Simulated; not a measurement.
# YbMn2Bi2, PBE: a self-consistent calculation at fixed positions

Program: an electronic-structure code (development build), plane waves with its own PAW datasets. The cell is a known structure type with other elements put in, then strained and with its atoms displaced. It was generated, and needn't be a real material.

## Input

Lengths are in Å, energies in eV and positions fractional. Keys for the starting density, mixing and convergence are left out.

```yaml
crystal:
  lattice:
    - [4.630696, 0.026467, -0.005357]
    - [-2.292427, 3.886325, 0.144804]
    - [-0.008813, 0.269976, 7.416957]
  atoms:
    - { symbol: Yb, position: [0.002862, 0.965777, 0.996943] }
    - { symbol: Mn, position: [0.328853, 0.650983, 0.622984] }
    - { symbol: Mn, position: [0.652707, 0.335238, 0.365893] }
    - { symbol: Bi, position: [0.327914, 0.648077, 0.260607] }
    - { symbol: Bi, position: [0.631928, 0.293184, 0.739583] }
kpoints:
  mp_grid: { grid: [5, 5, 3], shift: [0.5, 0.5, 0.0] }
magnetization:
  spin_polarized: false
scf:
  occupations: { method: fermi_dirac }
  lower_state_search: "off"
hamiltonian:
  pseudopotentials: { kind: paw }
  xc: pbe
basis:
  ecutwfc: 420
```

## Result

- Free energy: -46382.8719 eV per cell, -9276.5744 eV per atom (its zero depends on the PAW datasets)
- Energy extrapolated to zero smearing: -46382.6404 eV per cell
- Valence electrons: 84
- k-points at the start of the run: 38
- Spin: not polarised

Electrons near each atom are the smooth valence density's integral over a sphere (radii in Å: Yb 1.40, Mn 1.40, Bi 1.40). The spheres may overlap, only waves up to 11 Å⁻¹ are summed, and the values aren't ionic charges.

| Atom | Electrons |
|---|---|
| Yb 1 | 21.97 |
| Mn 2 | 14.19 |
| Mn 3 | 14.20 |
| Bi 4 | 13.03 |
| Bi 5 | 13.01 |

Long-wave Fourier components of the smooth valence density, as its integral over the cell times exp(-iG·r), in electrons:

| h k l | d, Å | Re | Im |
|---|---|---|---|
| 0 0 1 | 7.402 | 1.00 | -0.25 |
| 1 0 0 | 4.000 | -5.45 | -2.56 |
| 1 -1 0 | 3.959 | -1.54 | -3.95 |
| 0 1 0 | 3.892 | -3.40 | 1.82 |
| 0 0 2 | 3.701 | -1.85 | 0.65 |
| 1 0 1 | 3.571 | 25.8 | 0.27 |
| 0 1 1 | 3.553 | 29.2 | 6.91 |
| 1 -1 -1 | 3.550 | 23.3 | -4.02 |
| 1 0 -1 | 3.469 | 27.4 | 1.16 |
| 1 -1 1 | 3.435 | 25.4 | -5.13 |
| 0 1 -1 | 3.346 | 23.7 | 0.74 |
| 0 1 2 | 2.785 | 36.7 | 6.69 |
| 1 0 2 | 2.765 | 9.27 | -0.53 |
| 1 -1 -2 | 2.759 | 6.16 | -3.72 |

This state isn't known to be the ground state.
